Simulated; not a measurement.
# Na2Ni2O4, a composed functional: a self-consistent calculation at fixed positions

Program: an electronic-structure code (development build), plane waves with its own PAW datasets. The cell is a known structure type with other elements put in, at an estimated volume. It was generated, and needn't be a real material.

## Input

Lengths are in Å, energies in eV and positions fractional. Keys for the starting density, mixing and convergence are left out.

```yaml
crystal:
  lattice:
    - [0.0, 4.78927166, 0.0]
    - [2.76508843, 0.0, 0.0]
    - [0.0, -1.59642422, 5.10339002]
  atoms:
    - { symbol: Na, position: [0.0, 0.0, 0.0] }
    - { symbol: Na, position: [0.5, 0.5, 0.0] }
    - { symbol: Ni, position: [0.0, 0.5, 0.5], spin: 2.0 }
    - { symbol: Ni, position: [0.5, 0.0, 0.5], spin: 2.0 }
    - { symbol: O, position: [0.228, 0.0, 0.684] }
    - { symbol: O, position: [0.728, 0.5, 0.684] }
    - { symbol: O, position: [0.272, 0.5, 0.316] }
    - { symbol: O, position: [0.772, 0.0, 0.316] }
kpoints:
  mp_grid: { grid: [4, 6, 4], shift: [0.0, 0.5, 0.5] }
magnetization:
  spin_polarized: true
scf:
  occupations: { method: fermi_dirac, width: 0.1479 }
hamiltonian:
  pseudopotentials: { kind: paw }
  xc:
    exchange: { pbe: { weight: 1.0, kappa: 1.259, mu: 0.2615 } }
    correlation: { pbesol: 1.0 }
basis:
  ecutwfc: 420
```

## Result

- Free energy: -17014.7155 eV per cell, -2126.8394 eV per atom (its zero depends on the PAW datasets)
- Energy extrapolated to zero smearing: -17014.5818 eV per cell
- Valence electrons: 78
- k-points at the start of the run: 24
- Spin: collinear
- Total spin moment of the cell: about 2.0 μB

Electrons near each atom are the smooth valence density's integral over a sphere (radii in Å: Na 1.40, Ni 1.38, O 0.95). The spheres may overlap, only waves up to 11 Å⁻¹ are summed, and the values aren't ionic charges. The spin moments are the program's own, from other spheres that don't overlap.

| Atom | Electrons | Spin moment, μB |
|---|---|---|
| Na 1 | 8.74 | 0.01 |
| Na 2 | 8.74 | 0.01 |
| Ni 3 | 19.60 | 0.73 |
| Ni 4 | 19.60 | 0.73 |
| O 5 | 5.84 | 0.10 |
| O 6 | 5.84 | 0.10 |
| O 7 | 5.84 | 0.10 |
| O 8 | 5.84 | 0.10 |

Long-wave Fourier components of the smooth valence density, as its integral over the cell times exp(-iG·r), in electrons:

| h k l | d, Å | Re | Im |
|---|---|---|---|
| 0 0 1 | 5.103 | -25.1 | 0.00 |
| 0 0 2 | 2.552 | 26.1 | 0.00 |
| 1 1 0 | 2.366 | -9.74 | 0.00 |
| 1 -1 0 | 2.366 | -9.74 | 0.00 |
| 2 0 -1 | 2.366 | -9.74 | 0.00 |
| 1 1 -1 | 2.285 | 20.9 | 0.00 |
| 1 -1 -1 | 2.285 | 20.9 | 0.00 |
| 2 0 0 | 2.285 | 20.9 | 0.00 |
| 1 1 1 | 2.030 | 42.7 | 0.00 |
| 1 -1 1 | 2.030 | 42.7 | 0.00 |
| 2 0 -2 | 2.030 | 42.7 | 0.00 |
| 1 1 -2 | 1.886 | -2.67 | 0.00 |
| 1 -1 -2 | 1.886 | -2.67 | 0.00 |
| 2 0 1 | 1.886 | -2.67 | 0.00 |

This state isn't known to be the ground state.
